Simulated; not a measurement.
# ZnSe, PBEsol: a self-consistent calculation at fixed positions

Program: an electronic-structure code (development build), plane waves with its own PAW datasets. The cell is strained, with displaced atoms. It was generated, and needn't be a real material.

## Input

Lengths are in Å, energies in eV and positions fractional. Keys for the starting density, mixing and convergence are left out.

```yaml
crystal:
  lattice:
    - [-0.136412, 2.833386, 3.035512]
    - [2.796837, 0.075958, 2.823142]
    - [2.930872, 2.755051, -0.058077]
  atoms:
    - { symbol: Zn, position: [0.261868, 0.239082, 0.266424] }
    - { symbol: Se, position: [0.00855, 0.009975, 0.002803] }
kpoints:
  mp_grid: { grid: [5, 6, 5], shift: [0.5, 0.5, 0.5] }
magnetization:
  spin_polarized: false
scf:
  occupations: { method: gaussian, width: 0.0327 }
  lower_state_search: "off"
hamiltonian:
  pseudopotentials: { kind: paw }
  xc: pbesol
basis:
  ecutwfc: 420
```

## Result

- Free energy: -8706.3457 eV per cell, -4353.1729 eV per atom (its zero depends on the PAW datasets)
- Energy extrapolated to zero smearing: -8706.3457 eV per cell
- Valence electrons: 28
- k-points at the start of the run: 75
- Spin: not polarised

Electrons near each atom are the smooth valence density's integral over a sphere (radii in Å: Zn 1.40, Se 1.40). The spheres may overlap, only waves up to 11 Å⁻¹ are summed, and the values aren't ionic charges.

| Atom | Electrons |
|---|---|
| Zn 1 | 11.25 |
| Se 2 | 15.09 |

Long-wave Fourier components of the smooth valence density, as its integral over the cell times exp(-iG·r), in electrons:

| h k l | d, Å | Re | Im |
|---|---|---|---|
| 1 0 0 | 3.480 | 11.2 | -9.66 |
| 0 0 1 | 3.354 | 10.8 | -9.04 |
| 1 1 1 | 3.281 | 12.4 | 7.19 |
| 0 1 0 | 3.164 | 11.8 | -9.31 |
| 1 1 0 | 2.946 | 2.37 | -1.20 |
| 0 1 1 | 2.923 | 2.39 | -0.56 |
| 1 0 1 | 2.753 | 2.32 | 0.66 |
| 1 0 -1 | 2.177 | 15.3 | -0.10 |
| 2 1 1 | 2.068 | 14.4 | -2.69 |
| 1 1 2 | 2.007 | 14.0 | -2.52 |
| 1 -1 0 | 2.001 | 14.1 | -0.83 |
| 1 2 1 | 1.986 | 13.9 | -1.76 |
| 0 1 -1 | 1.959 | 13.8 | 0.73 |
| 2 1 0 | 1.839 | 7.45 | 4.70 |

This state isn't known to be the ground state.
